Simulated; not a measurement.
# Pr2Ir4, PBE: a self-consistent calculation at fixed positions

Program: an electronic-structure code (development build), plane waves with its own PAW datasets. The cell matches entry 1523725 of the Crystallography Open Database, at 1.035 times its volume per atom.

## Input

Lengths are in Å, energies in eV and positions fractional. Keys for the starting density, mixing and convergence are left out.

```yaml
crystal:
  lattice:
    - [0.0, 3.854802, 3.854802]
    - [3.854802, 0.0, 3.854802]
    - [3.854802, 3.854802, 0.0]
  atoms:
    - { symbol: Pr, position: [0.0, 0.0, 0.0] }
    - { symbol: Pr, position: [0.25, 0.25, 0.25] }
    - { symbol: Ir, position: [0.625, 0.625, 0.625] }
    - { symbol: Ir, position: [0.125, 0.625, 0.625] }
    - { symbol: Ir, position: [0.625, 0.625, 0.125] }
    - { symbol: Ir, position: [0.625, 0.125, 0.625] }
kpoints:
  mp_grid: { grid: [4, 4, 4], shift: [0.0, 0.0, 0.0] }
magnetization:
  spin_polarized: false
scf:
  occupations: { method: fermi_dirac }
  lower_state_search: "off"
hamiltonian:
  pseudopotentials: { kind: paw }
  xc: pbe
basis:
  ecutwfc: 420
```

## Result

- Free energy: -61614.1777 eV per cell, -10269.0296 eV per atom (its zero depends on the PAW datasets)
- Energy extrapolated to zero smearing: -61613.8234 eV per cell
- Valence electrons: 94
- k-points at the start of the run: 8
- Spin: not polarised

Electrons near each atom are the smooth valence density's integral over a sphere (radii in Å: Pr 1.40, Ir 1.40). The spheres may overlap, only waves up to 11 Å⁻¹ are summed, and the values aren't ionic charges.

| Atom | Electrons |
|---|---|
| Pr 1 | 10.51 |
| Pr 2 | 10.51 |
| Ir 3 | 16.01 |
| Ir 4 | 16.01 |
| Ir 5 | 16.01 |
| Ir 6 | 16.01 |

Long-wave Fourier components of the smooth valence density, as its integral over the cell times exp(-iG·r), in electrons:

| h k l | d, Å | Re | Im |
|---|---|---|---|
| 0 0 1 | 4.451 | -10.1 | 10.1 |
| 0 1 0 | 4.451 | -10.1 | 10.1 |
| 1 0 0 | 4.451 | -10.1 | 10.1 |
| 1 1 1 | 4.451 | -10.1 | -10.1 |
| 0 1 -1 | 2.726 | 9.42 | 0.00 |
| 1 0 -1 | 2.726 | 9.42 | 0.00 |
| 1 1 2 | 2.726 | 9.42 | 0.00 |
| 1 2 1 | 2.726 | 9.42 | 0.00 |
| 1 -1 0 | 2.726 | 9.42 | 0.00 |
| 2 1 1 | 2.726 | 9.42 | 0.00 |
| 0 1 2 | 2.325 | 13.9 | 13.9 |
| 0 2 1 | 2.325 | 13.9 | 13.9 |
| 1 0 2 | 2.325 | 13.9 | 13.9 |
| 1 1 -1 | 2.325 | 13.9 | -13.9 |

This state isn't known to be the ground state.
